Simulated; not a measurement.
# C4La2Si4, PBE: a self-consistent calculation at fixed positions

Program: an electronic-structure code (development build), plane waves with its own PAW datasets. The cell is a known structure type with other elements put in, then strained and with its atoms displaced. It was generated, and needn't be a real material.

## Input

Lengths are in Å, energies in eV and positions fractional. Keys for the starting density, mixing and convergence are left out.

```yaml
crystal:
  lattice:
    - [4.366614, 0.017891, -0.025519]
    - [0.017891, 4.297394, 0.160728]
    - [-0.052908, 0.333236, 8.396129]
  atoms:
    - { symbol: C, position: [0.175174, 0.509428, 0.245178] }
    - { symbol: C, position: [0.503143, 0.832973, 0.747715] }
    - { symbol: C, position: [0.821147, 0.492233, 0.252371] }
    - { symbol: C, position: [0.504448, 0.170391, 0.742797] }
    - { symbol: La, position: [0.999529, 0.006787, 0.0011] }
    - { symbol: La, position: [0.007342, 0.997064, 0.494299] }
    - { symbol: Si, position: [0.498153, 0.221482, 0.248375] }
    - { symbol: Si, position: [0.22233, 0.495522, 0.749896] }
    - { symbol: Si, position: [0.503297, 0.780699, 0.251551] }
    - { symbol: Si, position: [0.772944, 0.508976, 0.745488] }
kpoints:
  mp_grid: { grid: [4, 4, 2], shift: [0.0, 0.5, 0.0] }
magnetization:
  spin_polarized: false
scf:
  occupations: { method: fermi_dirac, width: 0.0387 }
  lower_state_search: "off"
hamiltonian:
  pseudopotentials: { kind: paw }
  xc: pbe
basis:
  ecutwfc: 420
```

## Result

- Free energy: -16043.2848 eV per cell, -1604.3285 eV per atom (its zero depends on the PAW datasets)
- Energy extrapolated to zero smearing: -16043.2732 eV per cell
- Valence electrons: 54
- k-points at the start of the run: 16
- Spin: not polarised

Electrons near each atom are the smooth valence density's integral over a sphere (radii in Å: C 1.06, La 1.40, Si 1.40). The spheres may overlap, only waves up to 11 Å⁻¹ are summed, and the values aren't ionic charges.

| Atom | Electrons |
|---|---|
| C 1 | 4.08 |
| C 2 | 4.21 |
| C 3 | 4.11 |
| C 4 | 4.20 |
| La 5 | 8.25 |
| La 6 | 8.25 |
| Si 7 | 4.66 |
| Si 8 | 4.48 |
| Si 9 | 4.65 |
| Si 10 | 4.58 |

Long-wave Fourier components of the smooth valence density, as its integral over the cell times exp(-iG·r), in electrons:

| h k l | d, Å | Re | Im |
|---|---|---|---|
| 0 0 1 | 8.377 | -0.26 | -0.43 |
| 1 0 0 | 4.366 | 5.87 | -0.07 |
| 0 1 0 | 4.287 | 6.19 | -0.10 |
| 0 0 2 | 4.189 | -8.14 | -0.22 |
| 0 1 1 | 3.942 | -0.08 | 3.40 |
| 1 0 -1 | 3.892 | 0.30 | 4.14 |
| 1 0 1 | 3.852 | 0.08 | -3.96 |
| 0 1 -1 | 3.703 | -0.08 | -4.10 |
| 0 1 2 | 3.119 | 12.8 | 0.11 |
| 1 1 0 | 3.073 | 2.93 | -0.21 |
| 1 -1 0 | 3.046 | 2.61 | -0.10 |
| 1 0 -2 | 3.042 | 12.8 | -0.82 |
| 1 0 2 | 3.004 | 12.2 | 0.13 |
| 1 1 1 | 2.929 | -0.03 | -0.56 |

This state isn't known to be the ground state.
